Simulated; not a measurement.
# LuC2Ni, a composed functional: a self-consistent calculation at fixed positions

Program: an electronic-structure code (development build), plane waves with its own PAW datasets. The cell is a known structure type with other elements put in, then strained and with its atoms displaced. It was generated, and needn't be a real material.

## Input

Lengths are in Å, energies in eV and positions fractional. Keys for the starting density, mixing and convergence are left out.

```yaml
crystal:
  lattice:
    - [-3.450614, -0.027184, 0.02286]
    - [-0.036547, -2.185831, 2.908077]
    - [-0.002184, 2.215688, 2.930352]
  atoms:
    - { symbol: Lu, position: [0.996159, 0.002718, 0.992601] }
    - { symbol: C, position: [0.498353, 0.140245, 0.445864] }
    - { symbol: C, position: [0.505125, 0.45134, 0.138949] }
    - { symbol: Ni, position: [0.493438, 0.602941, 0.634047], spin: 2.0 }
kpoints:
  mp_grid: { grid: [3, 3, 3], shift: [0, 0, 0] }
magnetization:
  spin_polarized: true
scf:
  occupations: { method: methfessel_paxton, width: 0.2226 }
hamiltonian:
  pseudopotentials: { kind: paw }
  xc: { preset: r2scan0, exx: 0.338 }
basis:
  ecutwfc: 500
```

## Result

The hybrid ran on the mesh above. Its free energy and density were then corrected to a 5×5×5 mesh, by adding the change that an r2SCAN run showed between the two meshes.

- Free energy: -21083.0772 eV per cell, -5270.7693 eV per atom (its zero depends on the PAW datasets)
- Valence electrons: 51
- k-points at the start of the run: 14
- Spin: collinear
- Total spin moment of the cell: about 0.0 μB

Electrons near each atom are the smooth valence density's integral over a sphere (radii in Å: Lu 1.40, C 1.06, Ni 1.38). The spheres may overlap, only waves up to 11 Å⁻¹ are summed, and the values aren't ionic charges. The spin moments are the program's own, from other spheres that don't overlap.

| Atom | Electrons | Spin moment, μB |
|---|---|---|
| Lu 1 | 22.97 | 0.00 |
| C 2 | 4.34 | 0.00 |
| C 3 | 4.42 | 0.00 |
| Ni 4 | 18.93 | 0.01 |

Long-wave Fourier components of the smooth valence density, as its integral over the cell times exp(-iG·r), in electrons:

| h k l | d, Å | Re | Im |
|---|---|---|---|
| 0 0 1 | 3.532 | 8.12 | 8.89 |
| 0 1 0 | 3.497 | 6.10 | 5.63 |
| 1 0 0 | 3.450 | -1.33 | -0.09 |
| 0 1 1 | 2.919 | 14.0 | -10.7 |
| 1 1 0 | 2.482 | 25.9 | -4.98 |
| 1 0 -1 | 2.474 | 23.4 | 7.21 |
| 1 0 1 | 2.462 | 24.1 | -5.68 |
| 1 -1 0 | 2.431 | 24.9 | 6.34 |
| 1 1 1 | 2.243 | 15.2 | 10.5 |
| 1 -1 -1 | 2.214 | 16.0 | -9.89 |
| 0 1 -1 | 2.200 | 23.7 | 1.37 |
| 1 1 -1 | 1.869 | 2.88 | -2.81 |
| 1 -1 1 | 1.842 | 2.50 | 2.52 |
| 0 1 2 | 1.787 | 18.3 | 8.45 |

This state isn't known to be the ground state.
